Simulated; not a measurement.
# Fe4As4S3, r2SCAN: a self-consistent calculation at fixed positions

Program: an electronic-structure code (development build), plane waves with its own PAW datasets. The cell is a crystal's, with a point defect. It was generated, and needn't be a real material.

## Input

Lengths are in Å, energies in eV and positions fractional. Keys for the starting density, mixing and convergence are left out.

```yaml
crystal:
  lattice:
    - [5.681827, 0.061917, 0.035941]
    - [0.061124, 5.762701, 0.084087]
    - [-2.12872, 0.055907, 5.313661]
  atoms:
    - { symbol: Fe, position: [0.267723, 0.96383, 0.292958] }
    - { symbol: Fe, position: [0.71292, 0.007771, 0.692852] }
    - { symbol: Fe, position: [0.277281, 0.453728, 0.809163] }
    - { symbol: Fe, position: [0.753552, 0.473511, 0.25468] }
    - { symbol: As, position: [0.149325, 0.373496, 0.336243] }
    - { symbol: As, position: [0.82779, 0.627696, 0.639213] }
    - { symbol: As, position: [0.138439, 0.144604, 0.861322] }
    - { symbol: As, position: [0.847505, 0.876769, 0.139805] }
    - { symbol: S, position: [0.332179, 0.625015, 0.234587] }
    - { symbol: S, position: [0.6981, 0.360791, 0.887886] }
    - { symbol: S, position: [0.334412, 0.861255, 0.682615] }
kpoints:
  mp_grid: { grid: [4, 3, 4], shift: [0.0, 0.5, 0.5] }
magnetization:
  spin_polarized: false
scf:
  occupations: { method: fermi_dirac, width: 0.1303 }
  lower_state_search: "off"
hamiltonian:
  pseudopotentials: { kind: paw }
  xc: r2scan
basis:
  ecutwfc: 500
```

## Result

- Free energy: -40115.4958 eV per cell, -3646.8633 eV per atom (its zero depends on the PAW datasets)
- Energy extrapolated to zero smearing: -40115.2197 eV per cell
- Valence electrons: 142
- k-points at the start of the run: 24
- Spin: not polarised

Electrons near each atom are the smooth valence density's integral over a sphere (radii in Å: Fe 1.40, As 1.40, S 1.32). The spheres may overlap, only waves up to 11 Å⁻¹ are summed, and the values aren't ionic charges.

| Atom | Electrons |
|---|---|
| Fe 1 | 16.38 |
| Fe 2 | 15.92 |
| Fe 3 | 16.19 |
| Fe 4 | 16.23 |
| As 5 | 14.68 |
| As 6 | 14.26 |
| As 7 | 14.56 |
| As 8 | 14.01 |
| S 9 | 5.88 |
| S 10 | 5.60 |
| S 11 | 5.49 |

Long-wave Fourier components of the smooth valence density, as its integral over the cell times exp(-iG·r), in electrons:

| h k l | d, Å | Re | Im |
|---|---|---|---|
| 0 1 0 | 5.760 | -3.74 | -1.72 |
| 0 0 1 | 5.325 | -0.38 | 0.07 |
| 1 0 0 | 5.286 | 16.6 | -2.04 |
| 1 0 -1 | 4.713 | 6.59 | 2.33 |
| 0 1 1 | 3.969 | 10.7 | -2.51 |
| 1 1 0 | 3.956 | -19.5 | -5.42 |
| 0 1 -1 | 3.854 | -2.11 | -10.7 |
| 1 -1 0 | 3.836 | 17.4 | 1.81 |
| 1 1 -1 | 3.650 | 34.8 | 11.7 |
| 1 -1 -1 | 3.645 | 36.8 | -1.89 |
| 1 0 1 | 3.209 | -0.90 | -8.94 |
| 0 2 0 | 2.880 | 37.6 | 16.4 |
| 1 1 1 | 2.848 | -11.2 | -0.58 |
| 1 0 -2 | 2.831 | -45.4 | 2.35 |

This state isn't known to be the ground state.
